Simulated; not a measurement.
# Bi2Cl2O, a composed functional: a self-consistent calculation at fixed positions

Program: an electronic-structure code (development build), plane waves with its own PAW datasets. The cell is a crystal's, with a point defect. It was generated, and needn't be a real material.

## Input

Lengths are in Å, energies in eV and positions fractional. Keys for the starting density, mixing and convergence are left out.

```yaml
crystal:
  lattice:
    - [4.052533, -0.035184, 0.090789]
    - [-0.035184, 3.988947, 0.078993]
    - [0.171716, 0.149405, 7.531131]
  atoms:
    - { symbol: Bi, position: [0.214975, 0.237918, 0.337363] }
    - { symbol: Bi, position: [0.724364, 0.772201, 0.67259] }
    - { symbol: Cl, position: [0.748357, 0.784051, 0.149845] }
    - { symbol: Cl, position: [0.248758, 0.271131, 0.878873] }
    - { symbol: O, position: [0.741308, 0.287889, 0.524895] }
kpoints:
  mp_grid: { grid: [5, 5, 3], shift: [0.5, 0.0, 0.5] }
magnetization:
  spin_polarized: false
scf:
  occupations: { method: fermi_dirac }
  lower_state_search: "off"
hamiltonian:
  pseudopotentials: { kind: paw }
  xc: { exchange: r2scan, correlation: pbesol }
basis:
  ecutwfc: 500
```

## Result

- Free energy: -27596.1257 eV per cell, -5519.2251 eV per atom (its zero depends on the PAW datasets)
- Energy extrapolated to zero smearing: -27596.1230 eV per cell
- Valence electrons: 50
- k-points at the start of the run: 38
- Spin: not polarised

Electrons near each atom are the smooth valence density's integral over a sphere (radii in Å: Bi 1.40, Cl 1.28, O 0.95). The spheres may overlap, only waves up to 11 Å⁻¹ are summed, and the values aren't ionic charges.

| Atom | Electrons |
|---|---|
| Bi 1 | 12.45 |
| Bi 2 | 12.50 |
| Cl 3 | 6.18 |
| Cl 4 | 6.19 |
| O 5 | 5.66 |

Long-wave Fourier components of the smooth valence density, as its integral over the cell times exp(-iG·r), in electrons:

| h k l | d, Å | Re | Im |
|---|---|---|---|
| 0 0 1 | 7.521 | -10.4 | 0.58 |
| 1 0 0 | 4.049 | 0.29 | 5.15 |
| 0 1 0 | 3.986 | 1.32 | -5.04 |
| 0 0 2 | 3.760 | -6.00 | -0.69 |
| 1 0 1 | 3.635 | -10.0 | -7.99 |
| 0 1 1 | 3.582 | -8.31 | 3.80 |
| 1 0 -1 | 3.499 | 9.58 | -1.98 |
| 0 1 -1 | 3.465 | 8.64 | 5.23 |
| 1 -1 0 | 2.868 | 16.6 | 3.14 |
| 1 0 2 | 2.820 | 19.6 | 4.59 |
| 1 1 0 | 2.814 | -16.2 | -2.02 |
| 0 1 2 | 2.792 | 15.2 | -6.91 |
| 1 0 -2 | 2.695 | -19.0 | -0.28 |
| 1 1 1 | 2.689 | -2.48 | 3.05 |

This state isn't known to be the ground state.
